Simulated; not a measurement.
# O2H2Li2, r2SCAN: a self-consistent calculation at fixed positions

Program: an electronic-structure code (development build), plane waves with its own PAW datasets. The cell is strained, with displaced atoms. It was generated, and needn't be a real material.

## Input

Lengths are in Å, energies in eV and positions fractional. Keys for the starting density, mixing and convergence are left out.

```yaml
crystal:
  lattice:
    - [3.470483, 0.000991, -0.002676]
    - [0.000991, 3.466569, 0.018276]
    - [-0.003271, 0.022338, 4.26312]
  atoms:
    - { symbol: O, position: [0.99625, 0.496, 0.199861] }
    - { symbol: O, position: [0.506979, 0.027255, 0.806978] }
    - { symbol: H, position: [0.005828, 0.507821, 0.405978] }
    - { symbol: H, position: [0.478671, 0.014841, 0.607695] }
    - { symbol: Li, position: [0.014737, 0.002488, 0.009803] }
    - { symbol: Li, position: [0.50225, 0.510867, 0.986324] }
kpoints:
  mp_grid: { grid: [5, 5, 4], shift: [0.5, 0.0, 0.0] }
magnetization:
  spin_polarized: false
scf:
  occupations: { method: fermi_dirac }
  lower_state_search: "off"
hamiltonian:
  pseudopotentials: { kind: paw }
  xc: r2scan
basis:
  ecutwfc: 500
```

## Result

- Free energy: -1583.3815 eV per cell, -263.8969 eV per atom (its zero depends on the PAW datasets)
- Energy extrapolated to zero smearing: -1583.3815 eV per cell
- Valence electrons: 20
- k-points at the start of the run: 51
- Spin: not polarised

Electrons near each atom are the smooth valence density's integral over a sphere (radii in Å: O 0.95, H 0.66, Li 1.40). The spheres may overlap, only waves up to 11 Å⁻¹ are summed, and the values aren't ionic charges.

| Atom | Electrons |
|---|---|
| O 1 | 6.00 |
| O 2 | 6.03 |
| H 3 | 1.32 |
| H 4 | 1.40 |
| Li 5 | 3.96 |
| Li 6 | 3.99 |

Long-wave Fourier components of the smooth valence density, as its integral over the cell times exp(-iG·r), in electrons:

| h k l | d, Å | Re | Im |
|---|---|---|---|
| 0 0 1 | 4.263 | 7.00 | 0.01 |
| 1 0 0 | 3.470 | -0.01 | 0.09 |
| 0 1 0 | 3.466 | -0.06 | -0.92 |
| 0 1 1 | 2.703 | 0.81 | 8.26 |
| 1 0 -1 | 2.693 | -0.14 | 8.97 |
| 1 0 1 | 2.689 | -0.27 | -8.97 |
| 0 1 -1 | 2.676 | -0.43 | -8.52 |
| 1 1 0 | 2.453 | -5.16 | 0.34 |
| 1 -1 0 | 2.452 | -5.20 | -0.63 |
| 1 -1 -1 | 2.133 | 1.06 | -0.21 |
| 1 1 1 | 2.132 | 0.73 | -0.01 |
| 0 0 2 | 2.131 | -2.01 | 0.29 |
| 1 1 -1 | 2.120 | 2.31 | -0.24 |
| 1 -1 1 | 2.118 | 1.95 | -0.05 |

This state isn't known to be the ground state.
